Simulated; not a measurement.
# NdRbO2, PBEsol +U with spin-orbit coupling: a self-consistent calculation at fixed positions

Program: an electronic-structure code (development build), plane waves with its own PAW datasets. The cell matches entry 1534329 of the Crystallography Open Database, at 1.006 times its volume per atom.

## Input

Lengths are in Å, energies in eV and positions fractional. Keys for the starting density, mixing and convergence are left out.

```yaml
crystal:
  lattice:
    - [1.822912, 3.157376, 0.0]
    - [-1.822912, 3.157376, 0.0]
    - [0.0, -2.104917, 6.540706]
  atoms:
    - { symbol: Nd, position: [0.5, 0.5, 0.5], spin: 3, spin_axis: [0.0, -0.30635, 0.95192] }
    - { symbol: Rb, position: [0.0, 0.0, 0.0] }
    - { symbol: O, position: [0.22, 0.22, 0.66] }
    - { symbol: O, position: [0.78, 0.78, 0.34] }
kpoints:
  mp_grid: { grid: [6, 6, 3], shift: [0.0, 0.0, 0.5] }
magnetization:
  noncollinear: true
  spin_orbit: true
scf:
  occupations: { method: fermi_dirac, width: 0.0181 }
hamiltonian:
  pseudopotentials: { kind: paw_fr }
  xc: pbesol
  hubbard:
    projectors: all-electron-ortho-atomic
    sites: [{ species: Nd, l: f, u_eff: 2.44 }]
basis:
  ecutwfc: 420
```

## Result

- Free energy: -11586.5241 eV per cell, -2896.6310 eV per atom (its zero depends on the PAW datasets)
- Energy extrapolated to zero smearing: -11586.5241 eV per cell
- Valence electrons: 35
- k-points at the start of the run: 34
- Spin: spinor wavefunctions
- Total spin moment of the cell: about (0.0, -2.9, -0.2) μB

Electrons near each atom are the smooth valence density's integral over a sphere (radii in Å: Nd 1.40, Rb 1.40, O 0.95). The spheres may overlap, only waves up to 11 Å⁻¹ are summed, and the values aren't ionic charges. The spin moments are the program's own, under a smooth weight round each atom that overlaps its neighbours', so an atom can show some of a neighbour's spin and they needn't add up to the total.

| Atom | Electrons | Spin moment (x, y, z), μB |
|---|---|---|
| Nd 1 | 11.68 | 0.00, -2.70, -0.17 |
| Rb 2 | 7.48 | 0.00, 0.00, 0.00 |
| O 3 | 5.63 | 0.00, -0.04, 0.00 |
| O 4 | 5.63 | 0.00, -0.04, 0.00 |

Eigenvalues of the Hubbard occupation matrices (spin and orbital together):

- Nd 1 4f: 0.00 0.00 0.01 0.01 0.02 0.03 0.03 0.04 0.04 0.05 0.07 0.99 0.99 0.99

Long-wave Fourier components of the smooth valence density, as its integral over the cell times exp(-iG·r), in electrons:

| h k l | d, Å | Re | Im |
|---|---|---|---|
| 0 0 1 | 6.541 | -10.5 | 0.00 |
| 0 0 2 | 3.270 | 7.71 | 0.00 |
| 1 0 0 | 3.117 | -0.73 | 0.00 |
| 0 1 0 | 3.117 | -0.73 | 0.00 |
| 1 1 -1 | 3.117 | -0.73 | 0.00 |
| 0 1 -1 | 3.006 | 2.25 | 0.00 |
| 1 0 -1 | 3.006 | 2.25 | 0.00 |
| 1 1 0 | 3.006 | 2.25 | 0.00 |
| 0 1 1 | 2.655 | 15.2 | 0.00 |
| 1 0 1 | 2.655 | 15.2 | 0.00 |
| 1 1 -2 | 2.655 | 15.2 | 0.00 |
| 1 1 1 | 2.460 | 4.30 | 0.00 |
| 1 0 -2 | 2.460 | 4.30 | 0.00 |
| 0 1 -2 | 2.460 | 4.30 | 0.00 |

This state isn't known to be the ground state. An open f shell has many self-consistent states, and a run often ends in a higher one.
